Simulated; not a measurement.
# Ag2Sn4, r2SCAN: a self-consistent calculation at fixed positions

Program: an electronic-structure code (development build), plane waves with its own PAW datasets. The cell is a known structure type with other elements put in, at an estimated volume. It was generated, and needn't be a real material.

## Input

Lengths are in Å, energies in eV and positions fractional. Keys for the starting density, mixing and convergence are left out.

```yaml
crystal:
  lattice:
    - [0.0, 4.021059, 4.021059]
    - [4.021059, 0.0, 4.021059]
    - [4.021059, 4.021059, 0.0]
  atoms:
    - { symbol: Ag, position: [0.0, 0.0, 0.0] }
    - { symbol: Ag, position: [0.25, 0.25, 0.25] }
    - { symbol: Sn, position: [0.625, 0.625, 0.625] }
    - { symbol: Sn, position: [0.125, 0.625, 0.625] }
    - { symbol: Sn, position: [0.625, 0.625, 0.125] }
    - { symbol: Sn, position: [0.625, 0.125, 0.625] }
kpoints:
  mp_grid: { grid: [4, 4, 4], shift: [0.0, 0.0, 0.0] }
magnetization:
  spin_polarized: false
scf:
  occupations: { method: gaussian, width: 0.0181 }
  lower_state_search: "off"
hamiltonian:
  pseudopotentials: { kind: paw }
  xc: r2scan
basis:
  ecutwfc: 500
```

## Result

- Free energy: -39358.2018 eV per cell, -6559.7003 eV per atom (its zero depends on the PAW datasets)
- Energy extrapolated to zero smearing: -39358.2013 eV per cell
- Valence electrons: 94
- k-points at the start of the run: 8
- Spin: not polarised

Electrons near each atom are the smooth valence density's integral over a sphere (radii in Å: Ag 1.40, Sn 1.40). The spheres may overlap, only waves up to 11 Å⁻¹ are summed, and the values aren't ionic charges.

| Atom | Electrons |
|---|---|
| Ag 1 | 17.94 |
| Ag 2 | 17.94 |
| Sn 3 | 12.44 |
| Sn 4 | 12.44 |
| Sn 5 | 12.44 |
| Sn 6 | 12.44 |

Long-wave Fourier components of the smooth valence density, as its integral over the cell times exp(-iG·r), in electrons:

| h k l | d, Å | Re | Im |
|---|---|---|---|
| 0 0 1 | 4.643 | 0.54 | -0.54 |
| 0 1 0 | 4.643 | 0.54 | -0.54 |
| 1 0 0 | 4.643 | 0.54 | -0.54 |
| 1 1 1 | 4.643 | 0.54 | 0.54 |
| 0 1 -1 | 2.843 | 24.3 | 0.00 |
| 1 0 -1 | 2.843 | 24.3 | 0.00 |
| 1 1 2 | 2.843 | 24.3 | 0.00 |
| 1 2 1 | 2.843 | 24.3 | 0.00 |
| 1 -1 0 | 2.843 | 24.3 | 0.00 |
| 2 1 1 | 2.843 | 24.3 | 0.00 |
| 0 1 2 | 2.425 | 19.9 | 19.9 |
| 0 2 1 | 2.425 | 19.9 | 19.9 |
| 1 0 2 | 2.425 | 19.9 | 19.9 |
| 1 1 -1 | 2.425 | 19.9 | -19.9 |

This state isn't known to be the ground state.
